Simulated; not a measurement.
# Cl12Ru4, r2SCAN: a self-consistent calculation at fixed positions

Program: an electronic-structure code (development build), plane waves with its own PAW datasets. The cell matches entry 1535287 of the Crystallography Open Database, at 0.994 times its volume per atom.

## Input

Lengths are in Å, energies in eV and positions fractional. Keys for the starting density, mixing and convergence are left out.

```yaml
crystal:
  lattice:
    - [10.554821, 0.0, 0.0]
    - [0.0, 5.622677, 0.0]
    - [0.0, 0.0, 6.093845]
  atoms:
    - { symbol: Cl, position: [0.599, 0.25, 0.595] }
    - { symbol: Cl, position: [0.901, 0.25, 0.595] }
    - { symbol: Cl, position: [0.099, 0.75, 0.405] }
    - { symbol: Cl, position: [0.401, 0.75, 0.405] }
    - { symbol: Ru, position: [0.25, 0.01634, 0.2555] }
    - { symbol: Ru, position: [0.25, 0.48366, 0.2555] }
    - { symbol: Ru, position: [0.75, 0.98366, 0.7445] }
    - { symbol: Ru, position: [0.75, 0.51634, 0.7445] }
    - { symbol: Cl, position: [0.4079, 0.25, 0.0988] }
    - { symbol: Cl, position: [0.0921, 0.25, 0.0988] }
    - { symbol: Cl, position: [0.9079, 0.75, 0.9012] }
    - { symbol: Cl, position: [0.5921, 0.75, 0.9012] }
    - { symbol: Cl, position: [0.25, 0.25, 0.5688] }
    - { symbol: Cl, position: [0.75, 0.75, 0.4312] }
    - { symbol: Cl, position: [0.25, 0.75, 0.9536] }
    - { symbol: Cl, position: [0.75, 0.25, 0.0464] }
kpoints:
  mp_grid: { grid: [2, 3, 3], shift: [0.0, 0.5, 0.0] }
magnetization:
  spin_polarized: false
scf:
  occupations: { method: fermi_dirac }
  lower_state_search: "off"
hamiltonian:
  pseudopotentials: { kind: paw }
  xc: r2scan
basis:
  ecutwfc: 500
```

## Result

- Free energy: -36577.3016 eV per cell, -2286.0813 eV per atom (its zero depends on the PAW datasets)
- Energy extrapolated to zero smearing: -36577.1559 eV per cell
- Valence electrons: 148
- k-points at the start of the run: 8
- Spin: not polarised

Electrons near each atom are the smooth valence density's integral over a sphere (radii in Å: Cl 1.28, Ru 1.40). The spheres may overlap, only waves up to 11 Å⁻¹ are summed, and the values aren't ionic charges.

| Atom | Electrons |
|---|---|
| Cl 1 | 6.27 |
| Cl 2 | 6.27 |
| Cl 3 | 6.27 |
| Cl 4 | 6.27 |
| Ru 5 | 15.35 |
| Ru 6 | 15.35 |
| Ru 7 | 15.35 |
| Ru 8 | 15.35 |
| Cl 9 | 6.29 |
| Cl 10 | 6.29 |
| Cl 11 | 6.29 |
| Cl 12 | 6.29 |
| Cl 13 | 6.30 |
| Cl 14 | 6.30 |
| Cl 15 | 6.27 |
| Cl 16 | 6.27 |

Long-wave Fourier components of the smooth valence density, as the integral over the cell of the density times exp(-iG·r), in electrons:

| h k l | d, Å | Re | Im |
|---|---|---|---|
| 0 0 1 | 6.094 | -1.67 | 0.00 |
| 1 0 1 | 5.277 | -59.4 | 0.00 |
| 1 0 -1 | 5.277 | 59.4 | 0.00 |
| 2 0 0 | 5.277 | -59.1 | 0.00 |
| 1 1 0 | 4.963 | -4.55 | 0.00 |
| 1 -1 0 | 4.963 | 4.55 | 0.00 |
| 0 1 1 | 4.132 | -4.06 | 0.00 |
| 0 1 -1 | 4.132 | 4.06 | 0.00 |
| 2 0 1 | 3.989 | 2.27 | 0.00 |
| 2 0 -1 | 3.989 | 2.27 | 0.00 |
| 1 1 1 | 3.848 | 0.27 | 0.00 |
| 1 1 -1 | 3.848 | 0.27 | 0.00 |
| 1 -1 1 | 3.848 | -0.27 | 0.00 |
| 1 -1 -1 | 3.848 | -0.27 | 0.00 |

This state isn't known to be the ground state.
